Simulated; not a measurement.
# Pb4La2, HSE06: a self-consistent calculation at fixed positions

Program: an electronic-structure code (development build), plane waves with its own PAW datasets. The cell is a known structure type with other elements put in, then strained and with its atoms displaced. It was generated, and needn't be a real material.

## Input

Lengths are in Å, energies in eV and positions fractional. Keys for the starting density, mixing and convergence are left out.

```yaml
crystal:
  lattice:
    - [-2.99507, 4.049287, 4.474172]
    - [5.525371, -0.193524, -0.092971]
    - [2.687487, 4.163977, -4.763916]
  atoms:
    - { symbol: Pb, position: [0.191935, 0.139032, 0.907352] }
    - { symbol: Pb, position: [0.633182, 0.179897, 0.323364] }
    - { symbol: Pb, position: [0.793137, 0.81845, 0.132305] }
    - { symbol: Pb, position: [0.384815, 0.833529, 0.695029] }
    - { symbol: La, position: [0.787896, 0.536166, 0.697017] }
    - { symbol: La, position: [0.226937, 0.460216, 0.304349] }
kpoints:
  mp_grid: { grid: [2, 2, 2], shift: [0, 0, 0] }
magnetization:
  spin_polarized: false
scf:
  occupations: { method: fermi_dirac }
hamiltonian:
  pseudopotentials: { kind: paw }
  xc: hse06
basis:
  ecutwfc: 420
```

## Result

The hybrid ran on the mesh above. Its free energy and density were then corrected to a 3×4×3 mesh, by adding the change that a PBE run showed between the two meshes.

- Free energy: -60151.3880 eV per cell, -10025.2313 eV per atom (its zero depends on the PAW datasets)
- Valence electrons: 78
- k-points at the start of the run: 8
- Spin: not polarised

Electrons near each atom are the smooth valence density's integral over a sphere (radii in Å: Pb 1.40, La 1.40). The spheres may overlap, only waves up to 11 Å⁻¹ are summed, and the values aren't ionic charges.

| Atom | Electrons |
|---|---|
| Pb 1 | 12.03 |
| Pb 2 | 12.09 |
| Pb 3 | 12.07 |
| Pb 4 | 12.06 |
| La 5 | 8.06 |
| La 6 | 8.06 |

Long-wave Fourier components of the smooth valence density, as its integral over the cell times exp(-iG·r), in electrons:

| h k l | d, Å | Re | Im |
|---|---|---|---|
| 0 0 1 | 6.318 | 3.08 | -1.69 |
| 1 0 0 | 5.888 | -6.20 | 1.13 |
| 1 -1 -1 | 4.799 | 13.1 | 1.81 |
| 1 -1 0 | 4.737 | 0.89 | -1.53 |
| 0 1 0 | 4.640 | 7.78 | 0.94 |
| 1 0 -1 | 4.562 | -4.04 | -1.86 |
| 0 1 1 | 4.422 | 0.52 | 2.22 |
| 1 0 1 | 4.091 | 22.8 | -2.76 |
| 0 1 -1 | 3.300 | 13.1 | -0.35 |
| 1 -1 -2 | 3.290 | 11.0 | 0.21 |
| 2 -1 -1 | 3.272 | -12.6 | -0.46 |
| 1 -1 1 | 3.231 | 23.8 | -3.64 |
| 0 0 2 | 3.159 | -15.1 | 0.70 |
| 2 -1 0 | 3.156 | 23.4 | -1.91 |

This state isn't known to be the ground state.
